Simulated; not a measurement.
# SnIrLu, LDA +U: a self-consistent calculation at fixed positions

Program: an electronic-structure code (development build), plane waves with its own PAW datasets. The cell is a known structure type with other elements put in, at an estimated volume. It was generated, and needn't be a real material.

## Input

Lengths are in Å, energies in eV and positions fractional. Keys for the starting density, mixing and convergence are left out.

```yaml
crystal:
  lattice:
    - [0.0, 3.353139, 3.353139]
    - [3.353139, 0.0, 3.353139]
    - [3.353139, 3.353139, 0.0]
  atoms:
    - { symbol: Sn, position: [0.0, 0.0, 0.0] }
    - { symbol: Ir, position: [0.25, 0.25, 0.25] }
    - { symbol: Lu, position: [0.5, 0.5, 0.5] }
kpoints:
  mp_grid: { grid: [5, 5, 5], shift: [0.0, 0.0, 0.0] }
magnetization:
  spin_polarized: false
scf:
  occupations: { method: fermi_dirac }
  lower_state_search: "off"
hamiltonian:
  pseudopotentials: { kind: paw }
  xc: lda
  hubbard:
    projectors: all-electron-ortho-atomic
    sites: [{ species: Ir, l: d, u_eff: 0.76 }]
basis:
  ecutwfc: 420
```

## Result

- Free energy: -32037.0071 eV per cell, -10679.0024 eV per atom (its zero depends on the PAW datasets)
- Energy extrapolated to zero smearing: -32036.9596 eV per cell
- Valence electrons: 56
- k-points at the start of the run: 10
- Spin: not polarised

Electrons near each atom are the smooth valence density's integral over a sphere (radii in Å: Sn 1.40, Ir 1.40, Lu 1.40). The spheres may overlap, only waves up to 11 Å⁻¹ are summed, and the values aren't ionic charges.

| Atom | Electrons |
|---|---|
| Sn 1 | 12.24 |
| Ir 2 | 15.98 |
| Lu 3 | 22.87 |

Eigenvalues of the Hubbard occupation matrices (for one spin):

- Ir 2 5d: 0.82 0.82 0.82 0.82 0.82

Long-wave Fourier components of the smooth valence density, as the integral over the cell of the density times exp(-iG·r), in electrons:

| h k l | d, Å | Re | Im |
|---|---|---|---|
| 0 0 1 | 3.872 | -9.64 | -12.3 |
| 0 1 0 | 3.872 | -9.64 | -12.3 |
| 1 0 0 | 3.872 | -9.64 | -12.3 |
| 1 1 1 | 3.872 | -9.64 | 12.3 |
| 0 1 1 | 3.353 | 16.0 | 0.00 |
| 1 0 1 | 3.353 | 16.0 | 0.00 |
| 1 1 0 | 3.353 | 16.0 | 0.00 |
| 0 1 -1 | 2.371 | 28.5 | 0.00 |
| 1 0 -1 | 2.371 | 28.5 | 0.00 |
| 1 1 2 | 2.371 | 28.5 | 0.00 |
| 1 2 1 | 2.371 | 28.5 | 0.00 |
| 1 -1 0 | 2.371 | 28.5 | 0.00 |
| 2 1 1 | 2.371 | 28.5 | 0.00 |
| 0 1 2 | 2.022 | -7.42 | 5.70 |

This state isn't known to be the ground state.
